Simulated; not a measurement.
# PbC2, r2SCAN: a self-consistent calculation at fixed positions

Program: an electronic-structure code (development build), plane waves with its own PAW datasets. The cell is a known structure type with other elements put in, then strained and with its atoms displaced. It was generated, and needn't be a real material.

## Input

Lengths are in Å, energies in eV and positions fractional. Keys for the starting density, mixing and convergence are left out.

```yaml
crystal:
  lattice:
    - [0.039389, 3.031981, 3.122891]
    - [3.054795, 0.074615, 3.087664]
    - [3.113233, 3.055193, 0.016177]
  atoms:
    - { symbol: Pb, position: [0.03647, 0.059182, 0.969843] }
    - { symbol: C, position: [0.165798, 0.34943, 0.196949] }
    - { symbol: C, position: [0.763617, 0.718483, 0.802831] }
kpoints:
  mp_grid: { grid: [5, 5, 5], shift: [0.0, 0.5, 0.5] }
magnetization:
  spin_polarized: false
scf:
  occupations: { method: cold, width: 0.0188 }
  lower_state_search: "off"
hamiltonian:
  pseudopotentials: { kind: paw }
  xc: r2scan
basis:
  ecutwfc: 500
```

## Result

- Free energy: -12414.3972 eV per cell, -4138.1324 eV per atom (its zero depends on the PAW datasets)
- Energy extrapolated to zero smearing: -12414.3972 eV per cell
- Valence electrons: 22
- k-points at the start of the run: 63
- Spin: not polarised

Electrons near each atom are the smooth valence density's integral over a sphere (radii in Å: Pb 1.40, C 1.06). The spheres may overlap, only waves up to 11 Å⁻¹ are summed, and the values aren't ionic charges.

| Atom | Electrons |
|---|---|
| Pb 1 | 11.99 |
| C 2 | 3.19 |
| C 3 | 3.21 |

Long-wave Fourier components of the smooth valence density, as its integral over the cell times exp(-iG·r), in electrons:

| h k l | d, Å | Re | Im |
|---|---|---|---|
| 1 1 1 | 3.579 | 6.80 | -3.48 |
| 0 0 1 | 3.553 | 10.2 | 1.64 |
| 1 0 0 | 3.516 | 9.91 | -1.60 |
| 0 1 0 | 3.462 | 5.89 | -2.62 |
| 1 1 0 | 3.097 | 1.77 | -4.39 |
| 0 1 1 | 3.063 | 3.07 | -0.42 |
| 1 0 1 | 3.005 | 3.89 | -1.09 |
| 1 0 -1 | 2.185 | 7.19 | -1.50 |
| 1 1 2 | 2.180 | 7.13 | -1.08 |
| 2 1 1 | 2.175 | 6.22 | -2.46 |
| 1 2 1 | 2.171 | 5.89 | -3.96 |
| 0 1 -1 | 2.138 | 5.90 | -2.97 |
| 1 -1 0 | 2.111 | 6.33 | 1.42 |
| 2 2 1 | 1.871 | 2.21 | -3.22 |

This state isn't known to be the ground state.
